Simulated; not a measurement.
# H2CsGa2, r2SCAN: a self-consistent calculation at fixed positions

Program: an electronic-structure code (development build), plane waves with its own PAW datasets. The cell is a known structure type with other elements put in, then strained and with its atoms displaced. It was generated, and needn't be a real material.

## Input

Lengths are in Å, energies in eV and positions fractional. Keys for the starting density, mixing and convergence are left out.

```yaml
crystal:
  lattice:
    - [2.49799, 4.098207, -0.092145]
    - [-2.359886, 4.018472, 0.028341]
    - [-0.130344, -0.039851, 5.012827]
  atoms:
    - { symbol: H, position: [0.327953, 0.341755, 0.127779] }
    - { symbol: H, position: [0.667378, 0.669108, 0.866039] }
    - { symbol: Cs, position: [0.975361, 0.000235, 0.997571] }
    - { symbol: Ga, position: [0.335783, 0.340529, 0.472046] }
    - { symbol: Ga, position: [0.65385, 0.664098, 0.529998] }
kpoints:
  mp_grid: { grid: [4, 5, 4], shift: [0.5, 0.5, 0.0] }
magnetization:
  spin_polarized: false
scf:
  occupations: { method: gaussian, width: 0.0213 }
  lower_state_search: "off"
hamiltonian:
  pseudopotentials: { kind: paw }
  xc: r2scan
basis:
  ecutwfc: 500
```

## Result

- Free energy: -13298.1749 eV per cell, -2659.6350 eV per atom (its zero depends on the PAW datasets)
- Energy extrapolated to zero smearing: -13298.1746 eV per cell
- Valence electrons: 37
- k-points at the start of the run: 40
- Spin: not polarised

Electrons near each atom are the smooth valence density's integral over a sphere (radii in Å: H 0.66, Cs 1.40, Ga 1.40). The spheres may overlap, only waves up to 11 Å⁻¹ are summed, and the values aren't ionic charges.

| Atom | Electrons |
|---|---|
| H 1 | 0.67 |
| H 2 | 0.68 |
| Cs 3 | 6.74 |
| Ga 4 | 11.95 |
| Ga 5 | 11.98 |

Long-wave Fourier components of the smooth valence density, as its integral over the cell times exp(-iG·r), in electrons:

| h k l | d, Å | Re | Im |
|---|---|---|---|
| 0 0 1 | 5.008 | -14.8 | 0.25 |
| 1 0 0 | 4.225 | -7.40 | 0.38 |
| 0 1 0 | 4.105 | -7.14 | 0.18 |
| 1 1 0 | 4.056 | -5.15 | 0.58 |
| 1 0 -1 | 3.314 | 17.1 | 1.00 |
| 0 1 1 | 3.231 | 8.76 | -0.08 |
| 1 1 -1 | 3.175 | 6.63 | 0.63 |
| 1 0 1 | 3.150 | 8.81 | 0.68 |
| 1 1 1 | 3.130 | 14.5 | 0.66 |
| 0 1 -1 | 3.121 | 16.1 | -0.18 |
| 0 0 2 | 2.504 | 16.9 | -0.14 |
| 1 -1 0 | 2.426 | 18.8 | 1.07 |
| 2 1 0 | 2.396 | 18.4 | 1.27 |
| 1 2 0 | 2.330 | 18.0 | 0.21 |

This state isn't known to be the ground state.
